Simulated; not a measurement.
# Pt3Cd3N3, a composed functional: a self-consistent calculation at fixed positions

Program: an electronic-structure code (development build), plane waves with its own PAW datasets. The cell is a known structure type with other elements put in, at an estimated volume. It was generated, and needn't be a real material.

## Input

Lengths are in Å, energies in eV and positions fractional. Keys for the starting density, mixing and convergence are left out.

```yaml
crystal:
  lattice:
    - [6.80338, 0.0, 0.0]
    - [-3.40169, 5.891901, 0.0]
    - [0.0, 0.0, 3.562931]
  atoms:
    - { symbol: Pt, position: [0.0, 0.0, 0.0] }
    - { symbol: Cd, position: [0.7487, 0.0, 0.5] }
    - { symbol: Cd, position: [0.2513, 0.2513, 0.5] }
    - { symbol: Cd, position: [0.0, 0.7487, 0.5] }
    - { symbol: Pt, position: [0.3333, 0.6667, 0.5] }
    - { symbol: Pt, position: [0.6667, 0.3333, 0.5] }
    - { symbol: "N", position: [0.40834, 0.0, 0.0] }
    - { symbol: "N", position: [0.59166, 0.59166, 0.0] }
    - { symbol: "N", position: [0.0, 0.40834, 0.0] }
kpoints:
  mp_grid: { grid: [3, 3, 5], shift: [0.0, 0.0, 0.0] }
magnetization:
  spin_polarized: false
scf:
  occupations: { method: fermi_dirac }
  lower_state_search: "off"
hamiltonian:
  pseudopotentials: { kind: paw }
  xc: { exchange: { slater: 0.62, b88: 0.38 }, correlation: lyp }
basis:
  ecutwfc: 420
```

## Result

- Free energy: -62413.3923 eV per cell, -6934.8214 eV per atom (its zero depends on the PAW datasets)
- Energy extrapolated to zero smearing: -62413.2589 eV per cell
- Valence electrons: 129
- k-points at the start of the run: 12
- Spin: not polarised

Electrons near each atom are the smooth valence density's integral over a sphere (radii in Å: Pt 1.40, Cd 1.40, N 1.02). The spheres may overlap, only waves up to 11 Å⁻¹ are summed, and the values aren't ionic charges.

| Atom | Electrons |
|---|---|
| Pt 1 | 17.41 |
| Cd 2 | 19.10 |
| Cd 3 | 19.10 |
| Cd 4 | 19.10 |
| Pt 5 | 16.71 |
| Pt 6 | 16.71 |
| N 7 | 4.22 |
| N 8 | 4.22 |
| N 9 | 4.22 |

Long-wave Fourier components of the smooth valence density, as its integral over the cell times exp(-iG·r), in electrons:

| h k l | d, Å | Re | Im |
|---|---|---|---|
| 0 1 0 | 5.892 | 14.4 | 0.00 |
| 1 0 0 | 5.892 | 14.4 | 0.00 |
| 1 -1 0 | 5.892 | 14.4 | 0.00 |
| 0 0 1 | 3.563 | -45.8 | 0.00 |
| 1 1 0 | 3.402 | 16.8 | 22.0 |
| 1 -2 0 | 3.402 | 16.8 | 22.0 |
| 2 -1 0 | 3.402 | 16.8 | -22.0 |
| 0 1 1 | 3.049 | 6.42 | 0.00 |
| 0 1 -1 | 3.049 | 6.42 | 0.00 |
| 1 0 1 | 3.049 | 6.42 | 0.00 |
| 1 0 -1 | 3.049 | 6.42 | 0.00 |
| 1 -1 1 | 3.049 | 6.43 | 0.00 |
| 1 -1 -1 | 3.049 | 6.43 | 0.00 |
| 0 2 0 | 2.946 | -7.36 | 0.00 |

This state isn't known to be the ground state.
